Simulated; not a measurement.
# F6TlCs3, a composed functional: a self-consistent calculation at fixed positions

Program: an electronic-structure code (development build), plane waves with its own PAW datasets. The cell is strained, with displaced atoms. It was generated, and needn't be a real material.

## Input

Lengths are in Å, energies in eV and positions fractional. Keys for the starting density, mixing and convergence are left out.

```yaml
crystal:
  lattice:
    - [-0.095727, 6.814595, -0.072616]
    - [7.126299, -0.095727, 0.008871]
    - [3.508989, 3.410982, -4.871002]
  atoms:
    - { symbol: F, position: [0.995476, 0.305331, 0.980549] }
    - { symbol: F, position: [0.278459, 0.991938, 0.033238] }
    - { symbol: F, position: [0.992534, 0.706537, 0.995152] }
    - { symbol: F, position: [0.705473, 0.989704, 0.022221] }
    - { symbol: Tl, position: [0.991625, 0.027244, 0.973068] }
    - { symbol: F, position: [0.207322, 0.211465, 0.576637] }
    - { symbol: F, position: [0.797157, 0.793824, 0.42327] }
    - { symbol: Cs, position: [0.449016, 0.495718, 0.035875] }
    - { symbol: Cs, position: [0.761472, 0.245369, 0.496409] }
    - { symbol: Cs, position: [0.235971, 0.732105, 0.518119] }
kpoints:
  mp_grid: { grid: [2, 2, 2], shift: [0, 0, 0] }
magnetization:
  spin_polarized: false
scf:
  occupations: { method: fermi_dirac, width: 0.0579 }
hamiltonian:
  pseudopotentials: { kind: paw }
  xc:
    exchange: pbe
    correlation: pbe
    exx: { coeff: 0.398, omega: 0.116 }
basis:
  ecutwfc: 420
```

## Result

The hybrid ran on the mesh above. Its free energy and density were then corrected to a 3×3×4 mesh, by adding the change that a PBE run showed between the two meshes.

- Free energy: -33339.2195 eV per cell, -3333.9219 eV per atom (its zero depends on the PAW datasets)
- Valence electrons: 82
- k-points at the start of the run: 8
- Spin: not polarised

Electrons near each atom are the smooth valence density's integral over a sphere (radii in Å: F 0.96, Tl 1.40, Cs 1.40). The spheres may overlap, only waves up to 11 Å⁻¹ are summed, and the values aren't ionic charges.

| Atom | Electrons |
|---|---|
| F 1 | 6.81 |
| F 2 | 6.75 |
| F 3 | 6.76 |
| F 4 | 6.91 |
| Tl 5 | 12.06 |
| F 6 | 6.84 |
| F 7 | 6.74 |
| Cs 8 | 6.70 |
| Cs 9 | 6.70 |
| Cs 10 | 6.73 |

Long-wave Fourier components of the smooth valence density, as its integral over the cell times exp(-iG·r), in electrons:

| h k l | d, Å | Re | Im |
|---|---|---|---|
| 0 1 0 | 5.743 | 16.2 | -0.91 |
| 0 1 1 | 5.731 | 16.7 | -0.63 |
| 1 0 1 | 5.627 | 16.3 | 3.47 |
| 1 0 0 | 5.515 | 19.5 | -1.14 |
| 1 -1 0 | 4.992 | 9.84 | 4.22 |
| 1 1 1 | 4.857 | 9.91 | 0.33 |
| 0 0 1 | 4.838 | 18.1 | -0.45 |
| 0 2 1 | 3.562 | 34.0 | -2.43 |
| 1 -1 1 | 3.504 | 1.17 | 2.22 |
| 1 1 2 | 3.452 | 2.04 | 1.94 |
| 1 -1 -1 | 3.445 | 3.04 | 1.74 |
| 2 0 1 | 3.406 | 31.7 | 5.63 |
| 1 1 0 | 3.405 | 1.94 | 0.97 |
| 1 -2 0 | 3.043 | -5.52 | 1.00 |

This state isn't known to be the ground state.
